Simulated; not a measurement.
# Ba2CeBr6Re, a composed functional: a self-consistent calculation at fixed positions

Program: an electronic-structure code (development build), plane waves with its own PAW datasets. The cell is a known structure type with other elements put in, then strained and with its atoms displaced. It was generated, and needn't be a real material.

## Input

Lengths are in Å, energies in eV and positions fractional. Keys for the starting density, mixing and convergence are left out.

```yaml
crystal:
  lattice:
    - [0.203638, 5.121927, 5.059289]
    - [5.33935, -0.071733, 5.334661]
    - [5.272597, 5.330546, -0.00498]
  atoms:
    - { symbol: Ba, position: [0.293776, 0.264483, 0.235518] }
    - { symbol: Ba, position: [0.755253, 0.769424, 0.733667] }
    - { symbol: Ce, position: [0.569347, 0.473472, 0.521865] }
    - { symbol: Br, position: [0.73328, 0.257497, 0.273614] }
    - { symbol: Br, position: [0.295992, 0.734183, 0.238878] }
    - { symbol: Br, position: [0.267922, 0.757387, 0.740336] }
    - { symbol: Br, position: [0.780725, 0.230587, 0.774307] }
    - { symbol: Br, position: [0.205518, 0.300299, 0.741896] }
    - { symbol: Br, position: [0.742564, 0.766151, 0.248578] }
    - { symbol: Re, position: [0.048788, 0.013553, 0.985738] }
kpoints:
  mp_grid: { grid: [3, 3, 3], shift: [0.5, 0.5, 0.0] }
magnetization:
  spin_polarized: false
scf:
  occupations: { method: fermi_dirac, width: 0.1067 }
  lower_state_search: "off"
hamiltonian:
  pseudopotentials: { kind: paw }
  xc: { exchange: { pbe: 0.24, rpw86: 0.76 }, correlation: pbe }
basis:
  ecutwfc: 420
```

## Result

- Free energy: -46390.7666 eV per cell, -4639.0767 eV per atom (its zero depends on the PAW datasets)
- Energy extrapolated to zero smearing: -46390.5296 eV per cell
- Valence electrons: 89
- k-points at the start of the run: 14
- Spin: not polarised

Electrons near each atom are the smooth valence density's integral over a sphere (radii in Å: Ba 1.40, Ce 1.40, Br 1.40, Re 1.40). The spheres may overlap, only waves up to 11 Å⁻¹ are summed, and the values aren't ionic charges.

| Atom | Electrons |
|---|---|
| Ba 1 | 7.32 |
| Ba 2 | 7.31 |
| Ce 3 | 9.88 |
| Br 4 | 6.30 |
| Br 5 | 6.18 |
| Br 6 | 6.25 |
| Br 7 | 6.38 |
| Br 8 | 6.31 |
| Br 9 | 6.27 |
| Re 10 | 13.65 |

Long-wave Fourier components of the smooth valence density, as its integral over the cell times exp(-iG·r), in electrons:

| h k l | d, Å | Re | Im |
|---|---|---|---|
| 0 1 0 | 6.186 | 2.77 | -2.41 |
| 0 0 1 | 6.079 | 3.34 | 2.39 |
| 1 1 1 | 6.075 | 6.32 | -0.55 |
| 1 0 0 | 5.764 | 1.71 | 0.58 |
| 1 0 1 | 5.255 | 16.7 | -2.15 |
| 0 1 1 | 5.197 | 17.9 | 0.26 |
| 1 1 0 | 5.188 | 17.1 | -4.99 |
| 0 1 -1 | 3.797 | 18.1 | -1.12 |
| 1 2 1 | 3.773 | 17.0 | -5.53 |
| 1 1 2 | 3.749 | 17.2 | -3.25 |
| 1 -1 0 | 3.644 | 15.8 | -1.10 |
| 2 1 1 | 3.595 | 13.3 | -11.7 |
| 1 0 -1 | 3.578 | 15.7 | -10.6 |
| 1 0 2 | 3.220 | 3.27 | 2.57 |

This state isn't known to be the ground state.
